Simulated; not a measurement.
# Sn2As4Zn2, PBEsol: a self-consistent calculation at fixed positions

Program: an electronic-structure code (development build), plane waves with its own PAW datasets. The cell is strained, with displaced atoms. It was generated, and needn't be a real material.

## Input

Lengths are in Å, energies in eV and positions fractional. Keys for the starting density, mixing and convergence are left out.

```yaml
crystal:
  lattice:
    - [0.145679, 5.664605, 0.053217]
    - [5.945875, 0.145679, 0.103369]
    - [2.942409, 2.851925, -5.773334]
  atoms:
    - { symbol: Sn, position: [0.520499, 0.480695, 0.985938] }
    - { symbol: Sn, position: [0.206063, 0.787562, 0.502028] }
    - { symbol: As, position: [0.331526, 0.324254, 0.779096] }
    - { symbol: As, position: [0.640153, 0.140967, 0.251352] }
    - { symbol: As, position: [0.901711, 0.922317, 0.724899] }
    - { symbol: As, position: [0.15682, 0.642715, 0.220873] }
    - { symbol: Zn, position: [0.975782, 0.015092, 0.984039] }
    - { symbol: Zn, position: [0.780067, 0.253429, 0.515331] }
kpoints:
  mp_grid: { grid: [4, 4, 3], shift: [0.0, 0.0, 0.5] }
magnetization:
  spin_polarized: false
scf:
  occupations: { method: fermi_dirac, width: 0.0109 }
  lower_state_search: "off"
hamiltonian:
  pseudopotentials: { kind: paw }
  xc: pbesol
basis:
  ecutwfc: 420
```

## Result

- Free energy: -37711.9662 eV per cell, -4713.9958 eV per atom (its zero depends on the PAW datasets)
- Energy extrapolated to zero smearing: -37711.9662 eV per cell
- Valence electrons: 112
- k-points at the start of the run: 26
- Spin: not polarised

Electrons near each atom are the smooth valence density's integral over a sphere (radii in Å: Sn 1.40, As 1.40, Zn 1.40). The spheres may overlap, only waves up to 11 Å⁻¹ are summed, and the values aren't ionic charges.

| Atom | Electrons |
|---|---|
| Sn 1 | 12.41 |
| Sn 2 | 12.49 |
| As 3 | 14.09 |
| As 4 | 14.20 |
| As 5 | 14.59 |
| As 6 | 14.14 |
| Zn 7 | 11.56 |
| Zn 8 | 11.40 |

Long-wave Fourier components of the smooth valence density, as its integral over the cell times exp(-iG·r), in electrons:

| h k l | d, Å | Re | Im |
|---|---|---|---|
| 0 0 1 | 5.848 | 2.59 | 3.06 |
| 0 1 0 | 5.369 | 7.33 | -7.23 |
| 0 1 1 | 5.223 | -1.22 | 1.35 |
| 1 0 0 | 5.129 | 7.23 | -2.14 |
| 1 0 1 | 5.060 | -5.25 | 3.96 |
| 1 1 1 | 4.202 | 1.48 | -0.07 |
| 1 -1 0 | 3.998 | 0.74 | -1.40 |
| 1 1 0 | 3.474 | 40.4 | 39.2 |
| 1 1 2 | 3.354 | 33.6 | -42.2 |
| 1 -1 1 | 3.318 | 31.7 | 45.6 |
| 0 1 -1 | 3.312 | -10.6 | -7.08 |
| 1 -1 -1 | 3.284 | 31.7 | -40.1 |
| 1 0 -1 | 3.237 | -6.60 | -6.86 |
| 0 1 2 | 3.209 | 3.85 | 0.46 |

This state isn't known to be the ground state.
